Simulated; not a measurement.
# CaSi2, r2SCAN: a self-consistent calculation at fixed positions

Program: an electronic-structure code (development build), plane waves with its own PAW datasets. The cell is a slab in vacuum. It was generated, and needn't be a real material.

## Input

Lengths are in Å, energies in eV and positions fractional. Keys for the starting density, mixing and convergence are left out.

```yaml
crystal:
  lattice:
    - [3.291875, 0.0, 0.0]
    - [-1.57173, -4.892439, 0.0]
    - [0.0, 0.0, 19.18998935]
  atoms:
    - { symbol: Ca, position: [0.133432, 0.21522, 0.55706072] }
    - { symbol: Si, position: [0.701192, 0.368923, 0.44293928] }
    - { symbol: Si, position: [0.375713, 0.787533, 0.49346841] }
kpoints:
  mp_grid: { grid: [6, 4, 1], shift: [0.5, 0.0, 0.0] }
magnetization:
  spin_polarized: false
scf:
  occupations: { method: fermi_dirac, width: 0.0974 }
  lower_state_search: "off"
hamiltonian:
  pseudopotentials: { kind: paw }
  xc: r2scan
efield:
  axis: 3
  dipole_correction: true
  amplitude: 0.031
basis:
  ecutwfc: 500
```

## Result

- Free energy: -3096.9932 eV per cell, -1032.3311 eV per atom (its zero depends on the PAW datasets)
- Energy extrapolated to zero smearing: -3096.9595 eV per cell
- Valence electrons: 18
- k-points at the start of the run: 12
- Spin: not polarised

Electrons near each atom are the smooth valence density's integral over a sphere (radii in Å: Ca 1.40, Si 1.40). The spheres may overlap, only waves up to 11 Å⁻¹ are summed, and the values aren't ionic charges.

| Atom | Electrons |
|---|---|
| Ca 1 | 8.54 |
| Si 2 | 2.90 |
| Si 3 | 2.94 |

Long-wave Fourier components of the smooth valence density, as its integral over the cell times exp(-iG·r), in electrons:

| h k l | d, Å | Re | Im |
|---|---|---|---|
| 0 0 1 | 19.190 | -16.7 | 1.85 |
| 0 0 2 | 9.595 | 13.2 | -3.39 |
| 0 0 3 | 6.397 | -8.57 | 4.44 |
| 0 1 0 | 4.892 | 0.57 | -6.66 |
| 0 0 4 | 4.798 | 3.94 | -4.91 |
| 0 1 1 | 4.741 | 1.34 | 7.19 |
| 0 1 -1 | 4.741 | -2.50 | 4.93 |
| 0 1 2 | 4.359 | -2.99 | -6.40 |
| 0 1 -2 | 4.359 | 4.14 | -2.46 |
| 0 1 3 | 3.886 | 4.19 | 4.52 |
| 0 1 -3 | 3.886 | -5.21 | -0.16 |
| 0 0 5 | 3.838 | -0.08 | 4.73 |
| 0 1 4 | 3.425 | -4.82 | -2.08 |
| 0 1 -4 | 3.425 | 5.49 | 2.42 |

This state isn't known to be the ground state.
